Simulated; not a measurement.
# Os2Ga4, PBE: a self-consistent calculation at fixed positions

Program: an electronic-structure code (development build), plane waves with its own PAW datasets. The cell matches entry 1522721 of the Crystallography Open Database, at 0.972 times its volume per atom.

## Input

Lengths are in Å, energies in eV and positions fractional. Keys for the starting density, mixing and convergence are left out.

```yaml
crystal:
  lattice:
    - [0.0, 4.695048, 0.0]
    - [0.0, -2.347524, 4.332023]
    - [4.081918, 2.347524, 0.0]
  atoms:
    - { symbol: Os, position: [0.0, 0.0, 0.0] }
    - { symbol: Os, position: [0.25, 0.5, 0.5] }
    - { symbol: Ga, position: [0.67, 0.0, 0.66] }
    - { symbol: Ga, position: [0.33, 0.0, 0.34] }
    - { symbol: Ga, position: [0.58, 0.5, 0.84] }
    - { symbol: Ga, position: [0.92, 0.5, 0.16] }
kpoints:
  mp_grid: { grid: [5, 4, 5], shift: [0.0, 0.0, 0.5] }
magnetization:
  spin_polarized: false
scf:
  occupations: { method: fermi_dirac }
  lower_state_search: "off"
hamiltonian:
  pseudopotentials: { kind: paw }
  xc: pbe
basis:
  ecutwfc: 420
```

## Result

- Free energy: -37901.8993 eV per cell, -6316.9832 eV per atom (its zero depends on the PAW datasets)
- Energy extrapolated to zero smearing: -37901.8984 eV per cell
- Valence electrons: 84
- k-points at the start of the run: 33
- Spin: not polarised

Electrons near each atom are the smooth valence density's integral over a sphere (radii in Å: Os 1.40, Ga 1.40). The spheres may overlap, only waves up to 11 Å⁻¹ are summed, and the values aren't ionic charges.

| Atom | Electrons |
|---|---|
| Os 1 | 15.04 |
| Os 2 | 15.04 |
| Ga 3 | 12.58 |
| Ga 4 | 12.58 |
| Ga 5 | 12.58 |
| Ga 6 | 12.58 |

Long-wave Fourier components of the smooth valence density, as its integral over the cell times exp(-iG·r), in electrons:

| h k l | d, Å | Re | Im |
|---|---|---|---|
| 1 0 0 | 3.684 | 1.23 | -1.23 |
| 1 0 1 | 3.684 | 1.23 | 1.23 |
| 1 -1 0 | 3.684 | 1.23 | 1.23 |
| 1 -1 1 | 3.684 | 1.23 | -1.23 |
| 0 1 1 | 2.971 | -1.28 | 0.00 |
| 0 1 -1 | 2.971 | -1.28 | 0.00 |
| 1 1 0 | 2.355 | -0.82 | -0.82 |
| 1 1 1 | 2.355 | -0.82 | 0.82 |
| 1 -2 0 | 2.355 | -0.82 | 0.82 |
| 1 -2 1 | 2.355 | -0.82 | -0.82 |
| 1 0 2 | 2.272 | 21.6 | -21.6 |
| 1 0 -1 | 2.272 | 21.6 | 21.6 |
| 1 -1 2 | 2.272 | 21.6 | 21.6 |
| 1 -1 -1 | 2.272 | 21.6 | -21.6 |

This state isn't known to be the ground state.
